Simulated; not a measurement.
# Rh9La3, a composed functional: a self-consistent calculation at fixed positions

Program: an electronic-structure code (development build), plane waves with its own PAW datasets. The cell is a known structure type with other elements put in, then strained and with its atoms displaced. It was generated, and needn't be a real material.

## Input

Lengths are in Å, energies in eV and positions fractional. Keys for the starting density, mixing and convergence are left out.

```yaml
crystal:
  lattice:
    - [2.67185, 4.574495, -0.021912]
    - [-2.818152, 4.658963, -0.019823]
    - [-2.772776, 1.542013, 9.197821]
  atoms:
    - { symbol: Rh, position: [0.483853, 0.994413, 0.50542] }
    - { symbol: La, position: [0.997214, 0.996123, 0.989423] }
    - { symbol: Rh, position: [0.374001, 0.307052, 0.996104] }
    - { symbol: Rh, position: [0.69012, 0.643849, 0.992196] }
    - { symbol: Rh, position: [0.58195, 0.845933, 0.241983] }
    - { symbol: Rh, position: [0.545739, 0.37315, 0.246933] }
    - { symbol: Rh, position: [0.08926, 0.332156, 0.244527] }
    - { symbol: Rh, position: [0.395165, 0.169216, 0.744699] }
    - { symbol: Rh, position: [0.92195, 0.635963, 0.754348] }
    - { symbol: Rh, position: [0.405486, 0.642546, 0.738576] }
    - { symbol: La, position: [0.130318, 0.737334, 0.41754] }
    - { symbol: La, position: [0.899932, 0.275807, 0.579993] }
kpoints:
  mp_grid: { grid: [4, 4, 2], shift: [0.0, 0.5, 0.0] }
magnetization:
  spin_polarized: false
scf:
  occupations: { method: fermi_dirac, width: 0.0144 }
  lower_state_search: "off"
hamiltonian:
  pseudopotentials: { kind: paw }
  xc: { exchange: r2scan, correlation: pbe }
basis:
  ecutwfc: 500
```

## Result

- Free energy: -76529.4972 eV per cell, -6377.4581 eV per atom (its zero depends on the PAW datasets)
- Energy extrapolated to zero smearing: -76529.4919 eV per cell
- Valence electrons: 186
- k-points at the start of the run: 16
- Spin: not polarised

Electrons near each atom are the smooth valence density's integral over a sphere (radii in Å: Rh 1.40, La 1.40). The spheres may overlap, only waves up to 11 Å⁻¹ are summed, and the values aren't ionic charges.

| Atom | Electrons |
|---|---|
| Rh 1 | 16.27 |
| La 2 | 8.17 |
| Rh 3 | 16.21 |
| Rh 4 | 16.16 |
| Rh 5 | 16.23 |
| Rh 6 | 16.25 |
| Rh 7 | 16.26 |
| Rh 8 | 16.33 |
| Rh 9 | 16.31 |
| Rh 10 | 16.32 |
| La 11 | 8.28 |
| La 12 | 8.34 |

Long-wave Fourier components of the smooth valence density, as its integral over the cell times exp(-iG·r), in electrons:

| h k l | d, Å | Re | Im |
|---|---|---|---|
| 0 0 1 | 9.204 | 9.27 | 2.22 |
| 0 1 1 | 4.710 | -32.3 | -4.79 |
| 0 0 2 | 4.602 | -27.4 | -2.93 |
| 1 0 0 | 4.585 | -35.5 | -5.58 |
| 1 1 0 | 4.558 | -37.0 | -1.70 |
| 0 1 0 | 4.525 | -14.0 | -2.76 |
| 1 0 -1 | 4.417 | -10.3 | 3.25 |
| 1 1 1 | 4.365 | -7.01 | 2.31 |
| 0 1 2 | 3.925 | 13.5 | -0.50 |
| 1 1 -1 | 3.852 | 5.72 | 4.35 |
| 1 0 1 | 3.849 | 6.33 | 8.91 |
| 0 1 -1 | 3.622 | -5.26 | -0.28 |
| 1 0 -2 | 3.568 | 1.25 | 3.07 |
| 1 1 2 | 3.526 | -1.15 | -0.24 |

This state isn't known to be the ground state.
